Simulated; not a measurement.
# PdSb2Cs2Br4, PBE: a self-consistent calculation at fixed positions

Program: an electronic-structure code (development build), plane waves with its own PAW datasets. The cell is a known structure type with other elements put in, then strained and with its atoms displaced. It was generated, and needn't be a real material.

## Input

Lengths are in Å, energies in eV and positions fractional. Keys for the starting density, mixing and convergence are left out.

```yaml
crystal:
  lattice:
    - [-4.236244, 4.193986, 4.489008]
    - [4.171046, -4.113952, 4.353298]
    - [4.182685, 4.060392, -4.414221]
  atoms:
    - { symbol: Pd, position: [0.011963, 0.02545, 0.997986] }
    - { symbol: Sb, position: [0.372463, 0.372442, 0.028812] }
    - { symbol: Sb, position: [0.660591, 0.666155, 0.013836] }
    - { symbol: Cs, position: [0.750582, 0.288966, 0.532482] }
    - { symbol: Cs, position: [0.233349, 0.720426, 0.507337] }
    - { symbol: Br, position: [0.261476, 0.206543, 0.417762] }
    - { symbol: Br, position: [0.222341, 0.834484, 0.029358] }
    - { symbol: Br, position: [0.824298, 0.822925, 0.631084] }
    - { symbol: Br, position: [0.781487, 0.221878, 0.965699] }
kpoints:
  mp_grid: { grid: [3, 3, 3], shift: [0.5, 0.5, 0.0] }
magnetization:
  spin_polarized: false
scf:
  occupations: { method: fermi_dirac }
  lower_state_search: "off"
hamiltonian:
  pseudopotentials: { kind: paw }
  xc: pbe
basis:
  ecutwfc: 420
```

## Result

- Free energy: -42420.7852 eV per cell, -4713.4206 eV per atom (its zero depends on the PAW datasets)
- Energy extrapolated to zero smearing: -42420.7498 eV per cell
- Valence electrons: 94
- k-points at the start of the run: 14
- Spin: not polarised

Electrons near each atom are the smooth valence density's integral over a sphere (radii in Å: Pd 1.40, Sb 1.40, Cs 1.40, Br 1.40). The spheres may overlap, only waves up to 11 Å⁻¹ are summed, and the values aren't ionic charges.

| Atom | Electrons |
|---|---|
| Pd 1 | 17.67 |
| Sb 2 | 12.99 |
| Sb 3 | 12.98 |
| Cs 4 | 6.71 |
| Cs 5 | 6.69 |
| Br 6 | 6.14 |
| Br 7 | 6.17 |
| Br 8 | 6.40 |
| Br 9 | 6.10 |

Long-wave Fourier components of the smooth valence density, as its integral over the cell times exp(-iG·r), in electrons:

| h k l | d, Å | Re | Im |
|---|---|---|---|
| 1 0 -1 | 6.116 | 10.8 | -2.52 |
| 1 0 0 | 6.088 | 5.08 | -0.14 |
| 0 1 0 | 6.028 | 5.45 | -1.67 |
| 0 1 -1 | 5.979 | 8.05 | -2.84 |
| 1 -1 0 | 5.908 | 29.9 | -2.77 |
| 0 0 1 | 5.834 | 30.5 | -0.07 |
| 1 1 -1 | 4.420 | 15.6 | -8.29 |
| 1 -1 -1 | 4.176 | 32.6 | 5.48 |
| 1 -1 1 | 4.126 | 29.8 | -0.60 |
| 2 0 -1 | 3.579 | 15.5 | -2.34 |
| 1 1 0 | 3.527 | 16.6 | -0.86 |
| 1 1 -2 | 3.519 | 15.0 | -2.80 |
| 0 2 -1 | 3.501 | 14.7 | -0.99 |
| 2 -1 -1 | 3.475 | -1.95 | -2.97 |

This state isn't known to be the ground state.
